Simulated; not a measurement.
# NiO3Ca2, r2SCAN: a self-consistent calculation at fixed positions

Program: an electronic-structure code (development build), plane waves with its own PAW datasets. The cell is a known structure type with other elements put in, then strained and with its atoms displaced. It was generated, and needn't be a real material.

## Input

Lengths are in Å, energies in eV and positions fractional. Keys for the starting density, mixing and convergence are left out.

```yaml
crystal:
  lattice:
    - [2.397604, 2.257386, 0.01948]
    - [2.42134, -2.282559, -0.028525]
    - [1.550704, -0.121045, -10.751438]
  atoms:
    - { symbol: Ni, position: [0.745918, 0.757009, 0.470465] }
    - { symbol: O, position: [0.138823, 0.172696, 0.518335] }
    - { symbol: O, position: [0.856811, 0.854251, 0.336343] }
    - { symbol: Ca, position: [0.377199, 0.272984, 0.260091] }
    - { symbol: Ca, position: [0.229137, 0.190931, 0.730564] }
    - { symbol: O, position: [0.744466, 0.729192, 0.661516] }
kpoints:
  mp_grid: { grid: [6, 6, 2], shift: [0.5, 0.0, 0.5] }
magnetization:
  spin_polarized: false
scf:
  occupations: { method: fermi_dirac }
  lower_state_search: "off"
hamiltonian:
  pseudopotentials: { kind: paw }
  xc: r2scan
basis:
  ecutwfc: 500
```

## Result

- Free energy: -11193.8033 eV per cell, -1865.6339 eV per atom (its zero depends on the PAW datasets)
- Energy extrapolated to zero smearing: -11193.7455 eV per cell
- Valence electrons: 56
- k-points at the start of the run: 36
- Spin: not polarised

Electrons near each atom are the smooth valence density's integral over a sphere (radii in Å: Ni 1.38, O 0.95, Ca 1.40). The spheres may overlap, only waves up to 11 Å⁻¹ are summed, and the values aren't ionic charges.

| Atom | Electrons |
|---|---|
| Ni 1 | 18.98 |
| O 2 | 5.48 |
| O 3 | 6.09 |
| Ca 4 | 8.53 |
| Ca 5 | 8.51 |
| O 6 | 5.63 |

Long-wave Fourier components of the smooth valence density, as its integral over the cell times exp(-iG·r), in electrons:

| h k l | d, Å | Re | Im |
|---|---|---|---|
| 0 0 1 | 10.747 | -31.1 | -2.58 |
| 0 0 2 | 5.373 | -0.08 | 3.43 |
| 0 0 3 | 3.582 | -3.06 | -5.61 |
| 0 1 0 | 3.300 | 6.46 | 6.83 |
| 1 0 0 | 3.276 | 1.97 | 8.79 |
| 0 1 1 | 3.262 | -2.31 | -12.8 |
| 1 0 1 | 3.209 | -0.06 | -10.7 |
| 1 0 -1 | 3.062 | -7.48 | -15.7 |
| 0 1 -1 | 3.057 | -5.87 | -12.6 |
| 0 1 2 | 2.969 | -5.08 | 17.5 |
| 1 0 2 | 2.908 | -1.12 | 15.6 |
| 1 0 -2 | 2.698 | 9.39 | 12.7 |
| 0 0 4 | 2.687 | 17.9 | 7.84 |
| 0 1 -2 | 2.678 | 5.52 | 12.5 |

This state isn't known to be the ground state.
